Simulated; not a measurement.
# Co2Ti2O6, r2SCAN: a self-consistent calculation at fixed positions

Program: an electronic-structure code (development build), plane waves with its own PAW datasets. The cell is a known structure type with other elements put in, at an estimated volume. It was generated, and needn't be a real material.

## Input

Lengths are in Å, energies in eV and positions fractional. Keys for the starting density, mixing and convergence are left out.

```yaml
crystal:
  lattice:
    - [2.2596478, -4.37331528, 0.0]
    - [2.2596478, -1.60288728, -4.0689853]
    - [5.36186183, 0.0, 0.0]
  atoms:
    - { symbol: Co, position: [0.642, 0.642, 0.074] }
    - { symbol: Co, position: [0.358, 0.358, 0.926] }
    - { symbol: Ti, position: [0.858, 0.858, 0.426] }
    - { symbol: Ti, position: [0.142, 0.142, 0.574] }
    - { symbol: O, position: [0.055, 0.75, 0.75] }
    - { symbol: O, position: [0.445, 0.055, 0.75] }
    - { symbol: O, position: [0.75, 0.445, 0.75] }
    - { symbol: O, position: [0.945, 0.25, 0.25] }
    - { symbol: O, position: [0.555, 0.945, 0.25] }
    - { symbol: O, position: [0.25, 0.555, 0.25] }
kpoints:
  mp_grid: { grid: [5, 5, 4], shift: [0.5, 0.5, 0.0] }
magnetization:
  spin_polarized: false
scf:
  occupations: { method: fermi_dirac }
  lower_state_search: "off"
hamiltonian:
  pseudopotentials: { kind: paw }
  xc: r2scan
basis:
  ecutwfc: 500
```

## Result

- Free energy: -18689.9073 eV per cell, -1868.9907 eV per atom (its zero depends on the PAW datasets)
- Energy extrapolated to zero smearing: -18689.7953 eV per cell
- Valence electrons: 94
- k-points at the start of the run: 51
- Spin: not polarised

Electrons near each atom are the smooth valence density's integral over a sphere (radii in Å: Co 1.39, Ti 1.40, O 0.95). The spheres may overlap, only waves up to 11 Å⁻¹ are summed, and the values aren't ionic charges.

| Atom | Electrons |
|---|---|
| Co 1 | 17.31 |
| Co 2 | 17.31 |
| Ti 3 | 11.94 |
| Ti 4 | 11.94 |
| O 5 | 5.81 |
| O 6 | 5.81 |
| O 7 | 5.81 |
| O 8 | 5.81 |
| O 9 | 5.81 |
| O 10 | 5.81 |

Long-wave Fourier components of the smooth valence density, as its integral over the cell times exp(-iG·r), in electrons:

| h k l | d, Å | Re | Im |
|---|---|---|---|
| 0 0 1 | 4.547 | 9.53 | 0.00 |
| 0 1 0 | 4.069 | -6.77 | 0.00 |
| 1 0 0 | 4.069 | -6.77 | 0.00 |
| 1 1 1 | 4.069 | -6.77 | 0.00 |
| 0 1 1 | 3.615 | -12.3 | 0.00 |
| 1 0 1 | 3.615 | -12.3 | 0.00 |
| 1 1 0 | 3.615 | -12.3 | 0.00 |
| 0 1 -1 | 2.663 | -30.6 | 0.00 |
| 1 0 -1 | 2.663 | -30.6 | 0.00 |
| 1 1 2 | 2.663 | -30.6 | 0.00 |
| 1 2 1 | 2.461 | 23.3 | 0.00 |
| 1 -1 0 | 2.461 | 23.3 | 0.00 |
| 2 1 1 | 2.461 | 23.3 | 0.00 |
| 0 1 2 | 2.298 | 2.50 | 0.00 |

This state isn't known to be the ground state.
